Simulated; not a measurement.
# F2O2KBi, PBE: a self-consistent calculation at fixed positions

Program: an electronic-structure code (development build), plane waves with its own PAW datasets. The cell is a known structure type with other elements put in, at an estimated volume, with no exact symmetry. It was generated, and needn't be a real material.

## Input

Lengths are in Å, energies in eV and positions fractional. Keys for the starting density, mixing and convergence are left out.

```yaml
crystal:
  lattice:
    - [1.38659032, -4.11597808, 0.05598985]
    - [-0.02421851, 2.32066954, -3.76465222]
    - [5.7343408, 4.10195695, -0.01889355]
  atoms:
    - { symbol: F, position: [0.336679, 0.692782, 0.075861] }
    - { symbol: F, position: [0.628974, 0.403937, 0.938284] }
    - { symbol: O, position: [0.085658, 0.89293, 0.308025] }
    - { symbol: O, position: [0.919662, 0.111035, 0.688236] }
    - { symbol: K, position: [0.503956, 0.458328, 0.512278] }
    - { symbol: Bi, position: [0.044543, 0.036968, 0.984905] }
kpoints:
  mp_grid: { grid: [5, 5, 3], shift: [0.0, 0.0, 0.5] }
magnetization:
  spin_polarized: false
scf:
  occupations: { method: fermi_dirac }
  lower_state_search: "off"
hamiltonian:
  pseudopotentials: { kind: paw }
  xc: pbe
basis:
  ecutwfc: 420
```

## Result

- Free energy: -16683.9477 eV per cell, -2780.6580 eV per atom (its zero depends on the PAW datasets)
- Energy extrapolated to zero smearing: -16683.9322 eV per cell
- Valence electrons: 50
- k-points at the start of the run: 38
- Spin: not polarised

Electrons near each atom are the smooth valence density's integral over a sphere (radii in Å: F 0.96, O 0.95, K 1.40, Bi 1.40). The spheres may overlap, only waves up to 11 Å⁻¹ are summed, and the values aren't ionic charges.

| Atom | Electrons |
|---|---|
| F 1 | 6.65 |
| F 2 | 6.67 |
| O 3 | 5.41 |
| O 4 | 5.54 |
| K 5 | 7.85 |
| Bi 6 | 12.69 |

Long-wave Fourier components of the smooth valence density, as its integral over the cell times exp(-iG·r), in electrons:

| h k l | d, Å | Re | Im |
|---|---|---|---|
| 0 0 1 | 6.624 | 12.7 | 1.13 |
| 0 1 0 | 3.737 | 4.00 | -1.61 |
| 1 -1 -1 | 3.726 | 3.92 | -3.60 |
| 1 0 0 | 3.684 | 4.34 | -3.31 |
| 1 -1 0 | 3.578 | 15.5 | -3.23 |
| 0 1 1 | 3.552 | 15.1 | 0.79 |
| 1 0 -1 | 3.476 | 12.9 | -3.38 |
| 0 0 2 | 3.312 | 14.0 | -0.11 |
| 0 1 -1 | 3.021 | -5.07 | 1.92 |
| 1 0 1 | 3.013 | -3.93 | -2.53 |
| 1 -1 -2 | 2.994 | -4.09 | -7.02 |
| 1 -1 1 | 2.776 | -4.00 | 2.66 |
| 0 1 2 | 2.748 | -4.01 | -1.68 |
| 1 0 -2 | 2.697 | -4.31 | -2.96 |

This state isn't known to be the ground state.
